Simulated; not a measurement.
# EuSn3, BLYP: a self-consistent calculation at fixed positions

Program: an electronic-structure code (development build), plane waves with its own PAW datasets. The cell is a known structure type with other elements put in, at an estimated volume. It was generated, and needn't be a real material.

## Input

Lengths are in Å, energies in eV and positions fractional. Keys for the starting density, mixing and convergence are left out.

```yaml
crystal:
  lattice:
    - [5.040071, 0.0, 0.0]
    - [0.0, 5.040071, 0.0]
    - [0.0, 0.0, 5.040071]
  atoms:
    - { symbol: Eu, position: [0.0, 0.0, 0.0] }
    - { symbol: Sn, position: [0.0, 0.5, 0.5] }
    - { symbol: Sn, position: [0.5, 0.0, 0.5] }
    - { symbol: Sn, position: [0.5, 0.5, 0.0] }
kpoints:
  mp_grid: { grid: [4, 4, 4], shift: [0.0, 0.0, 0.0] }
magnetization:
  spin_polarized: false
scf:
  occupations: { method: cold, width: 0.022 }
  lower_state_search: "off"
hamiltonian:
  pseudopotentials: { kind: paw }
  xc: blyp
basis:
  ecutwfc: 420
```

## Result

- Free energy: -26903.8438 eV per cell, -6725.9610 eV per atom (its zero depends on the PAW datasets)
- Energy extrapolated to zero smearing: -26903.8438 eV per cell
- Valence electrons: 59
- k-points at the start of the run: 10
- Spin: not polarised

Electrons near each atom are the smooth valence density's integral over a sphere (radii in Å: Eu 1.40, Sn 1.40). The spheres may overlap, only waves up to 11 Å⁻¹ are summed, and the values aren't ionic charges.

| Atom | Electrons |
|---|---|
| Eu 1 | 14.69 |
| Sn 2 | 12.14 |
| Sn 3 | 12.14 |
| Sn 4 | 12.14 |

Long-wave Fourier components of the smooth valence density, as its integral over the cell times exp(-iG·r), in electrons:

| h k l | d, Å | Re | Im |
|---|---|---|---|
| 0 0 1 | 5.040 | 2.13 | 0.00 |
| 0 1 0 | 5.040 | 2.13 | 0.00 |
| 1 0 0 | 5.040 | 2.13 | 0.00 |
| 0 1 1 | 3.564 | 1.64 | 0.00 |
| 0 1 -1 | 3.564 | 1.64 | 0.00 |
| 1 0 1 | 3.564 | 1.64 | 0.00 |
| 1 0 -1 | 3.564 | 1.64 | 0.00 |
| 1 1 0 | 3.564 | 1.64 | 0.00 |
| 1 -1 0 | 3.564 | 1.64 | 0.00 |
| 1 1 1 | 2.910 | 33.1 | 0.00 |
| 1 1 -1 | 2.910 | 33.1 | 0.00 |
| 1 -1 1 | 2.910 | 33.1 | 0.00 |
| 1 -1 -1 | 2.910 | 33.1 | 0.00 |
| 0 0 2 | 2.520 | 28.7 | 0.00 |

A later search on this cell and these settings reached a state 30 meV per atom lower, so the state above isn't the ground state.
